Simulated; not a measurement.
# Au4Ge2O8, r2SCAN: a self-consistent calculation at fixed positions

Program: an electronic-structure code (development build), plane waves with its own PAW datasets. The cell is a known structure type with other elements put in, at an estimated volume. It was generated, and needn't be a real material.

## Input

Lengths are in Å, energies in eV and positions fractional. Keys for the starting density, mixing and convergence are left out.

```yaml
crystal:
  lattice:
    - [0.0, 5.906976, 0.0]
    - [5.906976, 0.0, 0.0]
    - [2.953488, 2.953488, -4.961205]
  atoms:
    - { symbol: Au, position: [0.875, 0.625, 0.75] }
    - { symbol: Au, position: [0.375, 0.625, 0.25] }
    - { symbol: Au, position: [0.375, 0.625, 0.75] }
    - { symbol: Au, position: [0.375, 0.125, 0.25] }
    - { symbol: Ge, position: [0.0, 0.0, 0.0] }
    - { symbol: Ge, position: [0.75, 0.25, 0.5] }
    - { symbol: O, position: [0.6, 0.359, 0.282] }
    - { symbol: O, position: [0.109, 0.368, 0.782] }
    - { symbol: O, position: [0.118, 0.359, 0.282] }
    - { symbol: O, position: [0.109, 0.85, 0.782] }
    - { symbol: O, position: [0.15, 0.891, 0.218] }
    - { symbol: O, position: [0.641, 0.4, 0.718] }
    - { symbol: O, position: [0.632, 0.891, 0.218] }
    - { symbol: O, position: [0.641, 0.882, 0.718] }
kpoints:
  mp_grid: { grid: [4, 4, 4], shift: [0.0, 0.0, 0.0] }
magnetization:
  spin_polarized: false
scf:
  occupations: { method: fermi_dirac, width: 0.0287 }
  lower_state_search: "off"
hamiltonian:
  pseudopotentials: { kind: paw }
  xc: r2scan
basis:
  ecutwfc: 500
```

## Result

- Free energy: -65792.4698 eV per cell, -4699.4621 eV per atom (its zero depends on the PAW datasets)
- Energy extrapolated to zero smearing: -65792.4590 eV per cell
- Valence electrons: 152
- k-points at the start of the run: 13
- Spin: not polarised

Electrons near each atom are the smooth valence density's integral over a sphere (radii in Å: Au 1.40, Ge 1.40, O 0.95). The spheres may overlap, only waves up to 11 Å⁻¹ are summed, and the values aren't ionic charges.

| Atom | Electrons |
|---|---|
| Au 1 | 18.11 |
| Au 2 | 18.11 |
| Au 3 | 18.11 |
| Au 4 | 18.11 |
| Ge 5 | 13.82 |
| Ge 6 | 13.82 |
| O 7 | 5.72 |
| O 8 | 5.72 |
| O 9 | 5.72 |
| O 10 | 5.72 |
| O 11 | 5.72 |
| O 12 | 5.72 |
| O 13 | 5.72 |
| O 14 | 5.72 |

Long-wave Fourier components of the smooth valence density, as its integral over the cell times exp(-iG·r), in electrons:

| h k l | d, Å | Re | Im |
|---|---|---|---|
| 0 1 0 | 5.076 | -9.81 | 9.81 |
| 0 1 1 | 5.076 | -9.81 | -9.81 |
| 1 0 0 | 5.076 | -9.81 | -9.81 |
| 1 0 1 | 5.076 | -9.81 | 9.81 |
| 1 1 0 | 3.195 | 19.1 | 0.00 |
| 1 1 2 | 3.195 | 19.1 | 0.00 |
| 1 -1 1 | 3.195 | 19.1 | 0.00 |
| 1 -1 -1 | 3.195 | 19.1 | 0.00 |
| 0 2 1 | 2.954 | 18.9 | 0.00 |
| 2 0 1 | 2.954 | 18.9 | 0.00 |
| 0 1 2 | 2.886 | 29.4 | -29.4 |
| 0 1 -1 | 2.886 | 29.4 | 29.4 |
| 1 0 2 | 2.886 | 29.4 | 29.4 |
| 1 0 -1 | 2.886 | 29.4 | -29.4 |

This state isn't known to be the ground state.
